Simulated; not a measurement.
# AgNMn3, PBE: a self-consistent calculation at fixed positions

Program: an electronic-structure code (development build), plane waves with its own PAW datasets. The cell is strained, with displaced atoms. It was generated, and needn't be a real material.

## Input

Lengths are in Å, energies in eV and positions fractional. Keys for the starting density, mixing and convergence are left out.

```yaml
crystal:
  lattice:
    - [4.094611, -0.046132, 0.063772]
    - [-0.046132, 4.049807, -0.04175]
    - [0.063772, -0.04175, 3.994574]
  atoms:
    - { symbol: Ag, position: [0.976796, 0.069939, 0.963362] }
    - { symbol: "N", position: [0.458182, 0.551738, 0.517434] }
    - { symbol: Mn, position: [0.01979, 0.507464, 0.561602] }
    - { symbol: Mn, position: [0.471076, 0.012224, 0.546637] }
    - { symbol: Mn, position: [0.508581, 0.504366, 0.946098] }
kpoints:
  mp_grid: { grid: [5, 5, 5], shift: [0.5, 0.5, 0.5] }
magnetization:
  spin_polarized: false
scf:
  occupations: { method: fermi_dirac }
  lower_state_search: "off"
hamiltonian:
  pseudopotentials: { kind: paw }
  xc: pbe
basis:
  ecutwfc: 420
```

## Result

- Free energy: -19668.5222 eV per cell, -3933.7044 eV per atom (its zero depends on the PAW datasets)
- Energy extrapolated to zero smearing: -19668.3860 eV per cell
- Valence electrons: 69
- k-points at the start of the run: 63
- Spin: not polarised

Electrons near each atom are the smooth valence density's integral over a sphere (radii in Å: Ag 1.40, N 1.02, Mn 1.40). The spheres may overlap, only waves up to 11 Å⁻¹ are summed, and the values aren't ionic charges.

| Atom | Electrons |
|---|---|
| Ag 1 | 18.27 |
| N 2 | 5.17 |
| Mn 3 | 14.94 |
| Mn 4 | 14.79 |
| Mn 5 | 15.07 |

Long-wave Fourier components of the smooth valence density, as its integral over the cell times exp(-iG·r), in electrons:

| h k l | d, Å | Re | Im |
|---|---|---|---|
| 1 0 0 | 4.092 | -0.92 | -1.92 |
| 0 1 0 | 4.048 | -2.25 | -5.15 |
| 0 0 1 | 3.993 | -0.66 | 15.9 |
| 1 -1 0 | 2.910 | 3.10 | 6.57 |
| 1 0 1 | 2.903 | 6.10 | 6.00 |
| 0 1 -1 | 2.872 | 2.88 | -3.40 |
| 1 1 0 | 2.847 | 4.87 | -3.85 |
| 0 1 1 | 2.814 | 4.85 | -7.55 |
| 1 0 -1 | 2.814 | 4.92 | 6.03 |
| 1 -1 1 | 2.394 | 29.7 | 4.68 |
| 1 1 1 | 2.326 | 31.4 | -4.15 |
| 1 -1 -1 | 2.312 | 30.7 | 5.76 |
| 1 1 -1 | 2.310 | 30.0 | -3.44 |
| 2 0 0 | 2.046 | 32.3 | 3.51 |

This state isn't known to be the ground state.
